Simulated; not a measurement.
# Sn10Li4, a composed functional: a self-consistent calculation at fixed positions

Program: an electronic-structure code (development build), plane waves with its own PAW datasets. The cell is a slab in vacuum. It was generated, and needn't be a real material.

## Input

Lengths are in Å, energies in eV and positions fractional. Keys for the starting density, mixing and convergence are left out.

```yaml
crystal:
  lattice:
    - [9.910693, 0.0, 0.0]
    - [-0.027305, 2.999895, 0.0]
    - [0.0, 0.0, 25.76156355]
  atoms:
    - { symbol: Sn, position: [0.432537, 0.00332, 0.46541575] }
    - { symbol: Sn, position: [0.315088, 0.920027, 0.56303647] }
    - { symbol: Sn, position: [0.619161, 0.894529, 0.61662274] }
    - { symbol: Sn, position: [0.721915, 0.870882, 0.52900499] }
    - { symbol: Sn, position: [0.108218, 0.810347, 0.66349295] }
    - { symbol: Sn, position: [0.218252, 0.092292, 0.37959233] }
    - { symbol: Sn, position: [0.938164, 0.992337, 0.42783468] }
    - { symbol: Sn, position: [0.780168, 0.898351, 0.32994892] }
    - { symbol: Li, position: [0.670454, 0.569023, 0.40856995] }
    - { symbol: Li, position: [0.160829, 0.422289, 0.48491034] }
    - { symbol: Li, position: [0.331704, 0.385127, 0.67005108] }
    - { symbol: Li, position: [0.839101, 0.422046, 0.59617743] }
    - { symbol: Sn, position: [0.484925, 0.018622, 0.36192258] }
    - { symbol: Sn, position: [0.997918, 0.988145, 0.54677247] }
kpoints:
  mp_grid: { grid: [2, 6, 1], shift: [0.0, 0.0, 0.0] }
magnetization:
  spin_polarized: false
scf:
  occupations: { method: fermi_dirac }
  lower_state_search: "off"
hamiltonian:
  pseudopotentials: { kind: paw }
  xc: { exchange: { slater: 0.58, rpbe: 0.42 }, correlation: lda }
efield:
  axis: 3
  dipole_correction: true
  amplitude: -0.029
basis:
  ecutwfc: 420
```

## Result

- Free energy: -60492.3244 eV per cell, -4320.8803 eV per atom (its zero depends on the PAW datasets)
- Energy extrapolated to zero smearing: -60492.2280 eV per cell
- Valence electrons: 152
- k-points at the start of the run: 8
- Spin: not polarised

Electrons near each atom are the smooth valence density's integral over a sphere (radii in Å: Sn 1.40, Li 1.40). The spheres may overlap, only waves up to 11 Å⁻¹ are summed, and the values aren't ionic charges.

| Atom | Electrons |
|---|---|
| Sn 1 | 12.41 |
| Sn 2 | 12.31 |
| Sn 3 | 12.43 |
| Sn 4 | 12.54 |
| Sn 5 | 12.24 |
| Sn 6 | 12.31 |
| Sn 7 | 12.30 |
| Sn 8 | 12.25 |
| Li 9 | 2.94 |
| Li 10 | 2.84 |
| Li 11 | 2.61 |
| Li 12 | 3.24 |
| Sn 13 | 12.45 |
| Sn 14 | 12.46 |

Long-wave Fourier components of the smooth valence density, as its integral over the cell times exp(-iG·r), in electrons:

| h k l | d, Å | Re | Im |
|---|---|---|---|
| 0 0 1 | 25.762 | -118 | -5.90 |
| 0 0 2 | 12.881 | 43.9 | 5.22 |
| 1 0 0 | 9.910 | -1.29 | 0.15 |
| 1 0 1 | 9.249 | 9.27 | 7.33 |
| 1 0 -1 | 9.249 | -6.10 | -7.06 |
| 0 0 3 | 8.587 | 16.9 | 2.82 |
| 1 0 2 | 7.854 | -3.20 | -6.84 |
| 1 0 -2 | 7.854 | 1.37 | 6.89 |
| 1 0 3 | 6.490 | -14.3 | -2.33 |
| 1 0 -3 | 6.490 | 9.44 | -1.49 |
| 0 0 4 | 6.440 | -31.5 | -13.0 |
| 1 0 4 | 5.400 | 23.8 | 10.9 |
| 1 0 -4 | 5.400 | -11.7 | -2.00 |
| 0 0 5 | 5.152 | 11.4 | 19.0 |

This state isn't known to be the ground state.
